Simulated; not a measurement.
# Zr2O8Si2, PBE: a self-consistent calculation at fixed positions

Program: an electronic-structure code (development build), plane waves with its own PAW datasets. The cell is a known structure type with other elements put in, then strained and with its atoms displaced. It was generated, and needn't be a real material.

## Input

Lengths are in Å, energies in eV and positions fractional. Keys for the starting density, mixing and convergence are left out.

```yaml
crystal:
  lattice:
    - [-0.014058, 4.793743, -0.011804]
    - [4.811941, -0.014058, 0.003728]
    - [2.394901, 2.402638, -5.214614]
  atoms:
    - { symbol: Zr, position: [0.500054, 0.522074, 0.003575] }
    - { symbol: Zr, position: [0.252381, 0.706441, 0.516345] }
    - { symbol: O, position: [0.269273, 0.369569, 0.833509] }
    - { symbol: O, position: [0.094308, 0.137869, 0.326777] }
    - { symbol: O, position: [0.924895, 0.82297, 0.839672] }
    - { symbol: O, position: [0.564278, 0.542488, 0.309882] }
    - { symbol: O, position: [0.46736, 0.854355, 0.691931] }
    - { symbol: O, position: [0.651465, 0.08276, 0.147499] }
    - { symbol: O, position: [0.864141, 0.393322, 0.662069] }
    - { symbol: O, position: [0.17142, 0.73257, 0.172638] }
    - { symbol: Si, position: [0.973964, 0.030521, 0.047857] }
    - { symbol: Si, position: [0.782411, 0.221662, 0.486194] }
kpoints:
  mp_grid: { grid: [4, 4, 4], shift: [0.5, 0.0, 0.0] }
magnetization:
  spin_polarized: false
scf:
  occupations: { method: fermi_dirac, width: 0.0338 }
  lower_state_search: "off"
hamiltonian:
  pseudopotentials: { kind: paw }
  xc: pbe
basis:
  ecutwfc: 420
```

## Result

- Free energy: -14190.2924 eV per cell, -1182.5244 eV per atom (its zero depends on the PAW datasets)
- Energy extrapolated to zero smearing: -14190.2924 eV per cell
- Valence electrons: 80
- k-points at the start of the run: 32
- Spin: not polarised

Electrons near each atom are the smooth valence density's integral over a sphere (radii in Å: Zr 1.40, O 0.95, Si 1.40). The spheres may overlap, only waves up to 11 Å⁻¹ are summed, and the values aren't ionic charges.

| Atom | Electrons |
|---|---|
| Zr 1 | 10.48 |
| Zr 2 | 10.59 |
| O 3 | 5.85 |
| O 4 | 5.90 |
| O 5 | 5.73 |
| O 6 | 5.81 |
| O 7 | 5.79 |
| O 8 | 5.99 |
| O 9 | 5.82 |
| O 10 | 5.82 |
| Si 11 | 5.80 |
| Si 12 | 4.98 |

Long-wave Fourier components of the smooth valence density, as the integral over the cell of the density times exp(-iG·r), in electrons:

| h k l | d, Å | Re | Im |
|---|---|---|---|
| 0 0 1 | 5.210 | 2.17 | -0.09 |
| 0 1 0 | 4.371 | -7.86 | 8.56 |
| 0 1 1 | 4.366 | -3.64 | -5.73 |
| 1 0 1 | 4.363 | -5.42 | 6.54 |
| 1 0 0 | 4.347 | -4.53 | -7.05 |
| 1 -1 0 | 3.406 | 0.15 | 6.85 |
| 1 1 1 | 3.386 | -0.72 | 1.45 |
| 1 -1 1 | 2.857 | 9.87 | -4.03 |
| 1 -1 -1 | 2.845 | 12.8 | 0.93 |
| 1 1 2 | 2.842 | 8.71 | 1.20 |
| 1 1 0 | 2.836 | 14.3 | -0.12 |
| 1 0 2 | 2.819 | 0.37 | 1.40 |
| 0 1 -1 | 2.818 | 1.18 | 1.39 |
| 0 1 2 | 2.814 | -1.62 | -0.32 |

This state isn't known to be the ground state.
